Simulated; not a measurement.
# CsHgBr3, a composed functional: a self-consistent calculation at fixed positions

Program: an electronic-structure code (development build), plane waves with its own PAW datasets. The cell is strained, with displaced atoms. It was generated, and needn't be a real material.

## Input

Lengths are in Å, energies in eV and positions fractional. Keys for the starting density, mixing and convergence are left out.

```yaml
crystal:
  lattice:
    - [5.833766, -0.017991, 0.003787]
    - [-0.017991, 5.797201, -0.052745]
    - [0.003787, -0.052745, 5.795231]
  atoms:
    - { symbol: Cs, position: [0.042122, 0.967397, 0.001888] }
    - { symbol: Hg, position: [0.514719, 0.519286, 0.4693] }
    - { symbol: Br, position: [0.010218, 0.535497, 0.500913] }
    - { symbol: Br, position: [0.43127, 0.013007, 0.535764] }
    - { symbol: Br, position: [0.514377, 0.519377, 0.971612] }
kpoints:
  mp_grid: { grid: [2, 2, 2], shift: [0, 0, 0] }
magnetization:
  spin_polarized: false
scf:
  occupations: { method: cold, width: 0.1078 }
hamiltonian:
  pseudopotentials: { kind: paw }
  xc: { exchange: pbe, correlation: pbe, exx: { coeff: 0.326 } }
basis:
  ecutwfc: 420
```

## Result

The hybrid ran on the mesh above. Its free energy and density were then corrected to a 3×3×3 mesh, by adding the change that a PBE run showed between the two meshes.

- Free energy: -27851.2733 eV per cell, -5570.2547 eV per atom (its zero depends on the PAW datasets)
- Valence electrons: 50
- k-points at the start of the run: 8
- Spin: not polarised

Electrons near each atom are the smooth valence density's integral over a sphere (radii in Å: Cs 1.40, Hg 1.40, Br 1.40). The spheres may overlap, only waves up to 11 Å⁻¹ are summed, and the values aren't ionic charges.

| Atom | Electrons |
|---|---|
| Cs 1 | 6.68 |
| Hg 2 | 18.23 |
| Br 3 | 6.06 |
| Br 4 | 6.04 |
| Br 5 | 6.07 |

Long-wave Fourier components of the smooth valence density, as its integral over the cell times exp(-iG·r), in electrons:

| h k l | d, Å | Re | Im |
|---|---|---|---|
| 1 0 0 | 5.834 | -16.0 | -2.31 |
| 0 1 0 | 5.796 | -16.3 | 4.87 |
| 0 0 1 | 5.795 | -16.0 | -1.08 |
| 0 1 -1 | 4.136 | 14.8 | -3.94 |
| 1 -1 0 | 4.125 | 15.6 | -4.52 |
| 1 0 1 | 4.114 | 15.1 | 1.03 |
| 1 0 -1 | 4.109 | 13.9 | -1.34 |
| 1 1 0 | 4.099 | 15.4 | -4.70 |
| 0 1 1 | 4.061 | 15.3 | 2.08 |
| 1 -1 1 | 3.382 | 0.29 | -2.45 |
| 1 1 -1 | 3.366 | 0.73 | 4.80 |
| 1 -1 -1 | 3.338 | -0.67 | 3.00 |
| 1 1 1 | 3.328 | 0.24 | -0.66 |
| 2 0 0 | 2.917 | 21.5 | -2.46 |

This state isn't known to be the ground state.
